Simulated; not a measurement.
# MgSnNi2, a composed functional: a self-consistent calculation at fixed positions

Program: an electronic-structure code (development build), plane waves with its own PAW datasets. The cell matches entry 1522736 of the Crystallography Open Database, at 1.018 times its volume per atom.

## Input

Lengths are in Å, energies in eV and positions fractional. Keys for the starting density, mixing and convergence are left out.

```yaml
crystal:
  lattice:
    - [0.0, 3.066925, 3.066925]
    - [3.066925, 0.0, 3.066925]
    - [3.066925, 3.066925, 0.0]
  atoms:
    - { symbol: Mg, position: [0.5, 0.5, 0.5] }
    - { symbol: Sn, position: [0.0, 0.0, 0.0] }
    - { symbol: Ni, position: [0.25, 0.25, 0.25], spin: 2.0 }
    - { symbol: Ni, position: [0.75, 0.75, 0.75], spin: 2.0 }
kpoints:
  mp_grid: { grid: [5, 5, 5], shift: [0, 0, 0] }
magnetization:
  spin_polarized: true
scf:
  occupations: { method: fermi_dirac }
hamiltonian:
  pseudopotentials: { kind: paw }
  xc:
    exchange: pbe
    correlation: pbe
    exx: { coeff: 0.36, omega: 0.153 }
basis:
  ecutwfc: 420
```

## Result

- Free energy: -19629.8387 eV per cell, -4907.4597 eV per atom (its zero depends on the PAW datasets)
- Energy extrapolated to zero smearing: -19629.8298 eV per cell
- Valence electrons: 60
- k-points at the start of the run: 10
- Spin: collinear
- Total spin moment of the cell: about 1.2 μB

Electrons near each atom are the smooth valence density's integral over a sphere (radii in Å: Mg 1.40, Sn 1.40, Ni 1.38). The spheres may overlap, only waves up to 11 Å⁻¹ are summed, and the values aren't ionic charges. The spin moments are the program's own, from other spheres that don't overlap.

| Atom | Electrons | Spin moment, μB |
|---|---|---|
| Mg 1 | 9.30 | -0.03 |
| Sn 2 | 12.54 | 0.02 |
| Ni 3 | 17.66 | 0.69 |
| Ni 4 | 17.66 | 0.69 |

Long-wave Fourier components of the smooth valence density, as its integral over the cell times exp(-iG·r), in electrons:

| h k l | d, Å | Re | Im |
|---|---|---|---|
| 0 0 1 | 3.541 | 1.66 | 0.00 |
| 0 1 0 | 3.541 | 1.66 | 0.00 |
| 1 0 0 | 3.541 | 1.66 | 0.00 |
| 1 1 1 | 3.541 | 1.66 | 0.00 |
| 0 1 1 | 3.067 | -12.2 | 0.00 |
| 1 0 1 | 3.067 | -12.1 | 0.00 |
| 1 1 0 | 3.067 | -12.2 | 0.00 |
| 1 2 1 | 2.169 | 34.3 | 0.00 |
| 2 1 1 | 2.169 | 34.2 | 0.00 |
| 0 1 -1 | 2.169 | 34.2 | 0.00 |
| 1 0 -1 | 2.169 | 34.3 | 0.00 |
| 1 1 2 | 2.169 | 34.2 | 0.00 |
| 1 -1 0 | 2.169 | 34.2 | 0.00 |
| 0 1 2 | 1.849 | -0.79 | 0.00 |

This state isn't known to be the ground state.
